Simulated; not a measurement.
# K4O6Ge2, r2SCAN: a self-consistent calculation at fixed positions

Program: an electronic-structure code (development build), plane waves with its own PAW datasets. The cell is a known structure type with other elements put in, then strained and with its atoms displaced. It was generated, and needn't be a real material.

## Input

Lengths are in Å, energies in eV and positions fractional. Keys for the starting density, mixing and convergence are left out.

```yaml
crystal:
  lattice:
    - [-0.01378, 6.92208, 0.017794]
    - [6.077423, -3.473045, -0.014338]
    - [0.004935, -0.01406, -5.449874]
  atoms:
    - { symbol: K, position: [0.528626, 0.35775, 0.962942] }
    - { symbol: K, position: [0.523623, 0.672215, 0.486215] }
    - { symbol: K, position: [0.163948, 0.665022, 0.015946] }
    - { symbol: K, position: [0.779293, 0.33489, 0.507555] }
    - { symbol: O, position: [0.094057, 0.021701, 0.089088] }
    - { symbol: O, position: [0.885264, 0.984974, 0.600727] }
    - { symbol: O, position: [0.432121, 0.24906, 0.495458] }
    - { symbol: O, position: [0.561226, 0.735258, 0.022756] }
    - { symbol: O, position: [0.158047, 0.728217, 0.483126] }
    - { symbol: O, position: [0.8321, 0.271838, 0.013022] }
    - { symbol: Ge, position: [0.15393, 0.994778, 0.43593] }
    - { symbol: Ge, position: [0.857517, 0.98878, 0.982133] }
kpoints:
  mp_grid: { grid: [3, 3, 4], shift: [0.0, 0.0, 0.5] }
magnetization:
  spin_polarized: false
scf:
  occupations: { method: fermi_dirac, width: 0.0943 }
  lower_state_search: "off"
hamiltonian:
  pseudopotentials: { kind: paw }
  xc: r2scan
basis:
  ecutwfc: 500
```

## Result

- Free energy: -18190.1708 eV per cell, -1515.8476 eV per atom (its zero depends on the PAW datasets)
- Energy extrapolated to zero smearing: -18190.1708 eV per cell
- Valence electrons: 100
- k-points at the start of the run: 18
- Spin: not polarised

Electrons near each atom are the smooth valence density's integral over a sphere (radii in Å: K 1.40, O 0.95, Ge 1.40). The spheres may overlap, only waves up to 11 Å⁻¹ are summed, and the values aren't ionic charges.

| Atom | Electrons |
|---|---|
| K 1 | 7.91 |
| K 2 | 7.91 |
| K 3 | 7.89 |
| K 4 | 7.99 |
| O 5 | 5.85 |
| O 6 | 5.59 |
| O 7 | 5.65 |
| O 8 | 5.59 |
| O 9 | 5.59 |
| O 10 | 5.56 |
| Ge 11 | 13.38 |
| Ge 12 | 13.85 |

Long-wave Fourier components of the smooth valence density, as its integral over the cell times exp(-iG·r), in electrons:

| h k l | d, Å | Re | Im |
|---|---|---|---|
| 0 1 0 | 6.071 | 17.9 | 1.71 |
| 1 -1 0 | 6.024 | 12.4 | -3.99 |
| 1 0 0 | 6.003 | 9.42 | 3.48 |
| 0 0 1 | 5.450 | 0.83 | -4.34 |
| 0 1 1 | 4.059 | 2.07 | -2.96 |
| 1 -1 -1 | 4.052 | 6.57 | 17.6 |
| 0 1 -1 | 4.052 | -2.98 | 2.90 |
| 1 0 -1 | 4.042 | 12.4 | 15.6 |
| 1 -1 1 | 4.030 | -3.86 | 17.1 |
| 1 0 1 | 4.028 | -5.42 | 10.8 |
| 1 -2 0 | 3.500 | 39.6 | -0.20 |
| 1 1 0 | 3.488 | 36.4 | 0.09 |
| 2 -1 0 | 3.461 | -25.6 | 1.35 |
| 0 2 0 | 3.035 | 0.51 | 1.51 |

This state isn't known to be the ground state.
